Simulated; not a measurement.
# C8Y4Mo4, a composed functional: a self-consistent calculation at fixed positions

Program: an electronic-structure code (development build), plane waves with its own PAW datasets. The cell is a known structure type with other elements put in, at an estimated volume. It was generated, and needn't be a real material.

## Input

Lengths are in Å, energies in eV and positions fractional. Keys for the starting density, mixing and convergence are left out.

```yaml
crystal:
  lattice:
    - [5.752924, 0.0, 0.0]
    - [0.0, 3.322889, 0.0]
    - [0.0, 0.0, 11.229707]
  atoms:
    - { symbol: C, position: [0.153, 0.25, 0.752] }
    - { symbol: C, position: [0.347, 0.75, 0.252] }
    - { symbol: C, position: [0.653, 0.25, 0.748] }
    - { symbol: C, position: [0.847, 0.75, 0.248] }
    - { symbol: C, position: [0.751, 0.25, 0.005] }
    - { symbol: C, position: [0.749, 0.75, 0.505] }
    - { symbol: C, position: [0.251, 0.25, 0.495] }
    - { symbol: C, position: [0.249, 0.75, 0.995] }
    - { symbol: "Y", position: [0.0819, 0.25, 0.1521] }
    - { symbol: "Y", position: [0.4181, 0.75, 0.6521] }
    - { symbol: "Y", position: [0.5819, 0.25, 0.3479] }
    - { symbol: "Y", position: [0.9181, 0.75, 0.8479] }
    - { symbol: Mo, position: [0.4191, 0.25, 0.8986] }
    - { symbol: Mo, position: [0.0809, 0.75, 0.3986] }
    - { symbol: Mo, position: [0.9191, 0.25, 0.6014] }
    - { symbol: Mo, position: [0.5809, 0.75, 0.1014] }
kpoints:
  mp_grid: { grid: [3, 5, 2], shift: [0.0, 0.0, 0.0] }
magnetization:
  spin_polarized: false
scf:
  occupations: { method: fermi_dirac, width: 0.0502 }
  lower_state_search: "off"
hamiltonian:
  pseudopotentials: { kind: paw }
  xc: { exchange: b88, correlation: pbe }
basis:
  ecutwfc: 420
```

## Result

- Free energy: -37350.5344 eV per cell, -2334.4084 eV per atom (its zero depends on the PAW datasets)
- Energy extrapolated to zero smearing: -37350.5008 eV per cell
- Valence electrons: 132
- k-points at the start of the run: 12
- Spin: not polarised

Electrons near each atom are the smooth valence density's integral over a sphere (radii in Å: C 1.06, Y 1.40, Mo 1.40). The spheres may overlap, only waves up to 11 Å⁻¹ are summed, and the values aren't ionic charges.

| Atom | Electrons |
|---|---|
| C 1 | 3.77 |
| C 2 | 3.77 |
| C 3 | 3.77 |
| C 4 | 3.77 |
| C 5 | 3.72 |
| C 6 | 3.72 |
| C 7 | 3.72 |
| C 8 | 3.72 |
| Y 9 | 9.14 |
| Y 10 | 9.14 |
| Y 11 | 9.14 |
| Y 12 | 9.14 |
| Mo 13 | 12.78 |
| Mo 14 | 12.78 |
| Mo 15 | 12.78 |
| Mo 16 | 12.78 |

Long-wave Fourier components of the smooth valence density, as its integral over the cell times exp(-iG·r), in electrons:

| h k l | d, Å | Re | Im |
|---|---|---|---|
| 0 0 2 | 5.615 | 1.89 | 0.00 |
| 1 0 1 | 5.120 | -14.5 | 0.00 |
| 1 0 -1 | 5.120 | -14.5 | 0.00 |
| 1 0 2 | 4.018 | 6.23 | 0.00 |
| 1 0 -2 | 4.018 | -6.23 | 0.00 |
| 0 1 1 | 3.186 | 10.7 | 0.00 |
| 0 1 -1 | 3.186 | -10.7 | 0.00 |
| 1 0 3 | 3.138 | -9.48 | 0.00 |
| 1 0 -3 | 3.138 | -9.48 | 0.00 |
| 2 0 0 | 2.877 | 13.5 | 0.00 |
| 0 0 4 | 2.807 | -21.1 | 0.00 |
| 1 1 1 | 2.787 | -7.91 | 0.00 |
| 1 1 -1 | 2.787 | -7.91 | 0.00 |
| 1 -1 1 | 2.787 | 7.91 | 0.00 |

This state isn't known to be the ground state.
